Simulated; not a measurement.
# In3Zr, r2SCAN: a self-consistent calculation at fixed positions

Program: an electronic-structure code (development build), plane waves with its own PAW datasets. The cell is a known structure type with other elements put in, at an estimated volume. It was generated, and needn't be a real material.

## Input

Lengths are in Å, energies in eV and positions fractional. Keys for the starting density, mixing and convergence are left out.

```yaml
crystal:
  lattice:
    - [4.493532, 0.0, 0.0]
    - [0.0, 4.493532, 0.0]
    - [0.0, 0.0, 4.493532]
  atoms:
    - { symbol: In, position: [0.0, 0.5, 0.5] }
    - { symbol: In, position: [0.5, 0.0, 0.5] }
    - { symbol: In, position: [0.5, 0.5, 0.0] }
    - { symbol: Zr, position: [0.0, 0.0, 0.0] }
kpoints:
  mp_grid: { grid: [4, 4, 4], shift: [0.5, 0.5, 0.5] }
magnetization:
  spin_polarized: false
scf:
  occupations: { method: cold, width: 0.1857 }
  lower_state_search: "off"
hamiltonian:
  pseudopotentials: { kind: paw }
  xc: r2scan
basis:
  ecutwfc: 500
```

## Result

- Free energy: -21031.4438 eV per cell, -5257.8609 eV per atom (its zero depends on the PAW datasets)
- Energy extrapolated to zero smearing: -21031.4322 eV per cell
- Valence electrons: 51
- k-points at the start of the run: 4
- Spin: not polarised

Electrons near each atom are the smooth valence density's integral over a sphere (radii in Å: In 1.40, Zr 1.40). The spheres may overlap, only waves up to 11 Å⁻¹ are summed, and the values aren't ionic charges.

| Atom | Electrons |
|---|---|
| In 1 | 11.52 |
| In 2 | 11.52 |
| In 3 | 11.52 |
| Zr 4 | 9.92 |

Long-wave Fourier components of the smooth valence density, as the integral over the cell of the density times exp(-iG·r), in electrons:

| h k l | d, Å | Re | Im |
|---|---|---|---|
| 0 0 1 | 4.494 | -1.50 | 0.00 |
| 0 1 0 | 4.494 | -1.50 | 0.00 |
| 1 0 0 | 4.494 | -1.50 | 0.00 |
| 0 1 1 | 3.177 | -1.73 | 0.00 |
| 0 1 -1 | 3.177 | -1.73 | 0.00 |
| 1 0 1 | 3.177 | -1.73 | 0.00 |
| 1 0 -1 | 3.177 | -1.73 | 0.00 |
| 1 1 0 | 3.177 | -1.73 | 0.00 |
| 1 -1 0 | 3.177 | -1.73 | 0.00 |
| 1 1 1 | 2.594 | 24.5 | 0.00 |
| 1 1 -1 | 2.594 | 24.5 | 0.00 |
| 1 -1 1 | 2.594 | 24.5 | 0.00 |
| 1 -1 -1 | 2.594 | 24.5 | 0.00 |
| 0 0 2 | 2.247 | 20.5 | 0.00 |

This state isn't known to be the ground state.
